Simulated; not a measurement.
# Y2Cr2O8, r2SCAN: a self-consistent calculation at fixed positions

Program: an electronic-structure code (development build), plane waves with its own PAW datasets. The cell matches entry 1008143 of the Crystallography Open Database, at 0.989 times its volume per atom.

## Input

Lengths are in Å, energies in eV and positions fractional. Keys for the starting density, mixing and convergence are left out.

```yaml
crystal:
  lattice:
    - [-3.542722, 3.542722, 3.113829]
    - [3.542722, -3.542722, 3.113829]
    - [3.542722, 3.542722, -3.113829]
  atoms:
    - { symbol: "Y", position: [0.0, 0.0, 0.0] }
    - { symbol: "Y", position: [0.75, 0.25, 0.5] }
    - { symbol: Cr, position: [0.5, 0.5, 0.0] }
    - { symbol: Cr, position: [0.25, 0.75, 0.5] }
    - { symbol: O, position: [0.514, 0.332, 0.182] }
    - { symbol: O, position: [0.082, 0.4, 0.318] }
    - { symbol: O, position: [0.15, 0.332, 0.818] }
    - { symbol: O, position: [0.082, 0.764, 0.682] }
    - { symbol: O, position: [0.236, 0.918, 0.318] }
    - { symbol: O, position: [0.668, 0.486, 0.818] }
    - { symbol: O, position: [0.6, 0.918, 0.682] }
    - { symbol: O, position: [0.668, 0.85, 0.182] }
kpoints:
  mp_grid: { grid: [4, 4, 4], shift: [0.5, 0.5, 0.5] }
magnetization:
  spin_polarized: false
scf:
  occupations: { method: fermi_dirac }
  lower_state_search: "off"
hamiltonian:
  pseudopotentials: { kind: paw }
  xc: r2scan
basis:
  ecutwfc: 500
```

## Result

- Free energy: -19046.1311 eV per cell, -1587.1776 eV per atom (its zero depends on the PAW datasets)
- Energy extrapolated to zero smearing: -19045.9719 eV per cell
- Valence electrons: 98
- k-points at the start of the run: 11
- Spin: not polarised

Electrons near each atom are the smooth valence density's integral over a sphere (radii in Å: Y 1.40, Cr 1.40, O 0.95). The spheres may overlap, only waves up to 11 Å⁻¹ are summed, and the values aren't ionic charges.

| Atom | Electrons |
|---|---|
| Y 1 | 8.85 |
| Y 2 | 8.85 |
| Cr 3 | 16.68 |
| Cr 4 | 16.68 |
| O 5 | 5.80 |
| O 6 | 5.80 |
| O 7 | 5.80 |
| O 8 | 5.80 |
| O 9 | 5.80 |
| O 10 | 5.80 |
| O 11 | 5.80 |
| O 12 | 5.80 |

Long-wave Fourier components of the smooth valence density, as its integral over the cell times exp(-iG·r), in electrons:

| h k l | d, Å | Re | Im |
|---|---|---|---|
| 0 1 0 | 4.678 | -5.81 | 5.81 |
| 0 1 -1 | 4.678 | -5.81 | -5.81 |
| 1 0 0 | 4.678 | -5.81 | -5.81 |
| 1 0 -1 | 4.678 | -5.81 | 5.81 |
| 1 -1 1 | 3.543 | 39.1 | 0.00 |
| 1 -1 -1 | 3.543 | 39.1 | 0.00 |
| 0 1 1 | 2.824 | -11.0 | -11.0 |
| 0 1 -2 | 2.824 | -11.0 | 11.0 |
| 1 0 1 | 2.824 | -11.0 | 11.0 |
| 1 0 -2 | 2.824 | -11.0 | -11.0 |
| 1 -2 0 | 2.824 | -11.0 | 11.0 |
| 1 -2 1 | 2.824 | -11.0 | -11.0 |
| 2 -1 0 | 2.824 | -11.0 | 11.0 |
| 2 -1 -1 | 2.824 | -11.0 | -11.0 |

This state isn't known to be the ground state.
